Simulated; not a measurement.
# Co6MgP4, a composed functional: a self-consistent calculation at fixed positions

Program: an electronic-structure code (development build), plane waves with its own PAW datasets. The cell is disordered. It was generated, and needn't be a real material.

## Input

Lengths are in Å, energies in eV and positions fractional. Keys for the starting density, mixing and convergence are left out.

```yaml
crystal:
  lattice:
    - [5.483202, -0.447257, -0.651632]
    - [-0.610653, 5.183185, 0.422376]
    - [0.372972, -0.636597, 4.80282]
  atoms:
    - { symbol: Co, position: [0.595043, 0.967964, 0.904416] }
    - { symbol: Co, position: [0.072056, 0.434629, 0.414019] }
    - { symbol: Co, position: [0.469409, 0.360697, 0.793632] }
    - { symbol: Co, position: [0.15807, 0.962296, 0.871527] }
    - { symbol: Co, position: [0.542888, 0.697721, 0.482792] }
    - { symbol: Co, position: [0.421835, 0.264827, 0.265873] }
    - { symbol: Mg, position: [0.826582, 0.655547, 0.099165] }
    - { symbol: P, position: [0.924804, 0.298897, 0.830349] }
    - { symbol: P, position: [0.75282, 0.082945, 0.345291] }
    - { symbol: P, position: [0.309155, 0.642452, 0.080209] }
    - { symbol: P, position: [0.100218, 0.96324, 0.404202] }
kpoints:
  mp_grid: { grid: [4, 4, 4], shift: [0.0, 0.0, 0.0] }
magnetization:
  spin_polarized: false
scf:
  occupations: { method: tetrahedron }
  lower_state_search: "off"
hamiltonian:
  pseudopotentials: { kind: paw }
  xc:
    exchange: { pbe: { weight: 1.0, kappa: 0.844, mu: 0.1794 } }
    correlation: lyp
basis:
  ecutwfc: 420
```

## Result

- Free energy: -35583.3321 eV per cell, -3234.8484 eV per atom (its zero depends on the PAW datasets)
- Valence electrons: 132
- k-points at the start of the run: 36
- Spin: not polarised

Electrons near each atom are the smooth valence density's integral over a sphere (radii in Å: Co 1.39, Mg 1.40, P 1.39). The spheres may overlap, only waves up to 11 Å⁻¹ are summed, and the values aren't ionic charges.

| Atom | Electrons |
|---|---|
| Co 1 | 17.19 |
| Co 2 | 17.03 |
| Co 3 | 16.92 |
| Co 4 | 17.00 |
| Co 5 | 16.95 |
| Co 6 | 17.15 |
| Mg 7 | 9.69 |
| P 8 | 4.73 |
| P 9 | 5.18 |
| P 10 | 5.05 |
| P 11 | 5.00 |

Long-wave Fourier components of the smooth valence density, as its integral over the cell times exp(-iG·r), in electrons:

| h k l | d, Å | Re | Im |
|---|---|---|---|
| 1 0 0 | 5.417 | -25.0 | -9.50 |
| 0 1 0 | 5.114 | -1.96 | -6.25 |
| 0 0 1 | 4.846 | 4.37 | 1.17 |
| 1 -1 0 | 4.175 | 13.5 | -3.70 |
| 1 0 -1 | 3.691 | -3.06 | 11.5 |
| 0 1 -1 | 3.640 | 27.7 | -15.8 |
| 1 0 1 | 3.538 | -1.97 | -3.91 |
| 0 1 1 | 3.406 | 21.8 | 16.9 |
| 1 1 0 | 3.385 | -15.7 | 5.89 |
| 1 -1 1 | 3.197 | 1.64 | -22.5 |
| 1 -1 -1 | 3.130 | -5.08 | -25.1 |
| 1 1 -1 | 2.872 | -2.29 | -8.43 |
| 2 0 0 | 2.709 | 29.9 | -16.8 |
| 1 1 1 | 2.688 | 7.58 | 28.6 |

This state isn't known to be the ground state.
